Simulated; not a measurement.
# MnO, HSE06: a self-consistent calculation at fixed positions

Program: an electronic-structure code (development build), plane waves with its own PAW datasets. The cell is a known structure type with other elements put in, at an estimated volume. It was generated, and needn't be a real material.

## Input

Lengths are in Å, energies in eV and positions fractional. Keys for the starting density, mixing and convergence are left out.

```yaml
crystal:
  lattice:
    - [0.0, 2.222666, 2.222666]
    - [2.222666, 0.0, 2.222666]
    - [2.222666, 2.222666, 0.0]
  atoms:
    - { symbol: Mn, position: [0.0, 0.0, 0.0], spin: 4.5 }
    - { symbol: O, position: [0.5, 0.5, 0.5] }
kpoints:
  mp_grid: { grid: [7, 7, 7], shift: [0, 0, 0] }
magnetization:
  spin_polarized: true
scf:
  occupations: { method: fermi_dirac }
hamiltonian:
  pseudopotentials: { kind: paw }
  xc: hse06
basis:
  ecutwfc: 420
```

## Result

- Free energy: -4466.4178 eV per cell, -2233.2089 eV per atom (its zero depends on the PAW datasets)
- Energy extrapolated to zero smearing: -4466.4178 eV per cell
- Valence electrons: 21
- k-points at the start of the run: 20
- Spin: collinear
- Total spin moment of the cell: about 5.0 μB

Electrons near each atom are the smooth valence density's integral over a sphere (radii in Å: Mn 1.40, O 0.95). The spheres may overlap, only waves up to 11 Å⁻¹ are summed, and the values aren't ionic charges. The spin moments are the program's own, from other spheres that don't overlap.

| Atom | Electrons | Spin moment, μB |
|---|---|---|
| Mn 1 | 14.15 | 4.30 |
| O 2 | 5.72 | 0.23 |

Long-wave Fourier components of the smooth valence density, as its integral over the cell times exp(-iG·r), in electrons:

| h k l | d, Å | Re | Im |
|---|---|---|---|
| 0 0 1 | 2.567 | 5.35 | 0.00 |
| 0 1 0 | 2.567 | 5.35 | 0.00 |
| 1 0 0 | 2.567 | 5.35 | 0.00 |
| 1 1 1 | 2.567 | 5.35 | 0.00 |
| 0 1 1 | 2.223 | 11.9 | 0.00 |
| 1 0 1 | 2.223 | 11.9 | 0.00 |
| 1 1 0 | 2.223 | 11.9 | 0.00 |
| 0 1 -1 | 1.572 | 7.67 | 0.00 |
| 1 0 -1 | 1.572 | 7.67 | 0.00 |
| 1 1 2 | 1.572 | 7.67 | 0.00 |
| 1 2 1 | 1.572 | 7.67 | 0.00 |
| 1 -1 0 | 1.572 | 7.67 | 0.00 |
| 2 1 1 | 1.572 | 7.67 | 0.00 |
| 0 1 2 | 1.340 | 3.08 | 0.00 |

This state isn't known to be the ground state.
